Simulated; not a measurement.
# K2Ca8Al2, RPBE: a self-consistent calculation at fixed positions

Program: an electronic-structure code (development build), plane waves with its own PAW datasets. The cell is a known structure type with other elements put in, at an estimated volume. It was generated, and needn't be a real material.

## Input

Lengths are in Å, energies in eV and positions fractional. Keys for the starting density, mixing and convergence are left out.

```yaml
crystal:
  lattice:
    - [0.0, 6.893474, 0.0]
    - [6.893474, 0.0, 0.0]
    - [3.446737, 3.446737, -8.018952]
  atoms:
    - { symbol: K, position: [0.375, 0.125, 0.75] }
    - { symbol: K, position: [0.625, 0.875, 0.25] }
    - { symbol: Ca, position: [0.8952, 0.7999, 0.9182] }
    - { symbol: Ca, position: [0.2999, 0.1866, 0.4182] }
    - { symbol: Ca, position: [0.6866, 0.2819, 0.9182] }
    - { symbol: Ca, position: [0.7819, 0.3952, 0.4182] }
    - { symbol: Ca, position: [0.1048, 0.2001, 0.0818] }
    - { symbol: Ca, position: [0.7001, 0.8134, 0.5818] }
    - { symbol: Ca, position: [0.3134, 0.7181, 0.0818] }
    - { symbol: Ca, position: [0.2181, 0.6048, 0.5818] }
    - { symbol: Al, position: [0.875, 0.625, 0.75] }
    - { symbol: Al, position: [0.125, 0.375, 0.25] }
kpoints:
  mp_grid: { grid: [3, 3, 3], shift: [0.0, 0.0, 0.0] }
magnetization:
  spin_polarized: false
scf:
  occupations: { method: fermi_dirac, width: 0.1001 }
  lower_state_search: "off"
hamiltonian:
  pseudopotentials: { kind: paw }
  xc: rpbe
basis:
  ecutwfc: 420
```

## Result

- Free energy: -18719.5610 eV per cell, -1559.9634 eV per atom (its zero depends on the PAW datasets)
- Energy extrapolated to zero smearing: -18719.3336 eV per cell
- Valence electrons: 104
- k-points at the start of the run: 6
- Spin: not polarised

Electrons near each atom are the smooth valence density's integral over a sphere (radii in Å: K 1.40, Ca 1.40, Al 1.40). The spheres may overlap, only waves up to 11 Å⁻¹ are summed, and the values aren't ionic charges.

| Atom | Electrons |
|---|---|
| K 1 | 7.96 |
| K 2 | 7.96 |
| Ca 3 | 8.58 |
| Ca 4 | 8.58 |
| Ca 5 | 8.58 |
| Ca 6 | 8.58 |
| Ca 7 | 8.58 |
| Ca 8 | 8.58 |
| Ca 9 | 8.58 |
| Ca 10 | 8.58 |
| Al 11 | 2.64 |
| Al 12 | 2.64 |

Long-wave Fourier components of the smooth valence density, as its integral over the cell times exp(-iG·r), in electrons:

| h k l | d, Å | Re | Im |
|---|---|---|---|
| 0 1 0 | 6.333 | 2.41 | 0.00 |
| 0 1 1 | 6.333 | 2.41 | 0.00 |
| 1 0 0 | 6.333 | -2.41 | 0.00 |
| 1 0 1 | 6.333 | 2.41 | 0.00 |
| 0 1 2 | 4.224 | 10.1 | 0.00 |
| 0 1 -1 | 4.224 | 10.1 | 0.00 |
| 1 0 2 | 4.224 | -10.1 | 0.00 |
| 1 0 -1 | 4.224 | 10.1 | 0.00 |
| 1 1 0 | 4.165 | -14.3 | 0.00 |
| 1 1 2 | 4.165 | 14.3 | 0.00 |
| 1 -1 1 | 4.165 | 14.3 | 0.00 |
| 1 -1 -1 | 4.165 | -14.3 | 0.00 |
| 0 0 2 | 4.010 | 13.3 | 0.00 |
| 0 2 1 | 3.447 | -5.15 | 0.00 |

This state isn't known to be the ground state.
